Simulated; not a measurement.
# PdNa2Br6, r2SCAN: a self-consistent calculation at fixed positions

Program: an electronic-structure code (development build), plane waves with its own PAW datasets. The cell is a known structure type with other elements put in, at an estimated volume. It was generated, and needn't be a real material.

## Input

Lengths are in Å, energies in eV and positions fractional. Keys for the starting density, mixing and convergence are left out.

```yaml
crystal:
  lattice:
    - [0.0, 4.811302, 4.811302]
    - [4.811302, 0.0, 4.811302]
    - [4.811302, 4.811302, 0.0]
  atoms:
    - { symbol: Pd, position: [0.0, 0.0, 0.0] }
    - { symbol: Na, position: [0.25, 0.25, 0.25] }
    - { symbol: Na, position: [0.75, 0.75, 0.75] }
    - { symbol: Br, position: [0.75, 0.25, 0.25] }
    - { symbol: Br, position: [0.25, 0.75, 0.25] }
    - { symbol: Br, position: [0.25, 0.75, 0.75] }
    - { symbol: Br, position: [0.75, 0.25, 0.75] }
    - { symbol: Br, position: [0.25, 0.25, 0.75] }
    - { symbol: Br, position: [0.75, 0.75, 0.25] }
kpoints:
  mp_grid: { grid: [3, 3, 3], shift: [0.0, 0.0, 0.0] }
magnetization:
  spin_polarized: false
scf:
  occupations: { method: fermi_dirac }
  lower_state_search: "off"
hamiltonian:
  pseudopotentials: { kind: paw }
  xc: r2scan
basis:
  ecutwfc: 500
```

## Result

- Free energy: -26727.7106 eV per cell, -2969.7456 eV per atom (its zero depends on the PAW datasets)
- Energy extrapolated to zero smearing: -26727.7019 eV per cell
- Valence electrons: 78
- k-points at the start of the run: 4
- Spin: not polarised

Electrons near each atom are the smooth valence density's integral over a sphere (radii in Å: Pd 1.40, Na 1.40, Br 1.40). The spheres may overlap, only waves up to 11 Å⁻¹ are summed, and the values aren't ionic charges.

| Atom | Electrons |
|---|---|
| Pd 1 | 17.62 |
| Na 2 | 8.09 |
| Na 3 | 8.09 |
| Br 4 | 6.16 |
| Br 5 | 6.16 |
| Br 6 | 6.16 |
| Br 7 | 6.16 |
| Br 8 | 6.16 |
| Br 9 | 6.16 |

Long-wave Fourier components of the smooth valence density, as its integral over the cell times exp(-iG·r), in electrons:

| h k l | d, Å | Re | Im |
|---|---|---|---|
| 0 0 1 | 5.556 | 15.6 | 0.00 |
| 0 1 0 | 5.556 | 15.6 | 0.00 |
| 1 0 0 | 5.556 | 15.6 | 0.00 |
| 1 1 1 | 5.556 | 15.6 | 0.00 |
| 0 1 1 | 4.811 | 9.41 | 0.00 |
| 1 0 1 | 4.811 | 9.41 | 0.00 |
| 1 1 0 | 4.811 | 9.41 | 0.00 |
| 0 1 -1 | 3.402 | 19.1 | 0.00 |
| 1 0 -1 | 3.402 | 19.1 | 0.00 |
| 1 1 2 | 3.402 | 19.1 | 0.00 |
| 1 2 1 | 3.402 | 19.1 | 0.00 |
| 1 -1 0 | 3.402 | 19.1 | 0.00 |
| 2 1 1 | 3.402 | 19.1 | 0.00 |
| 0 1 2 | 2.901 | 11.3 | 0.00 |

This state isn't known to be the ground state.
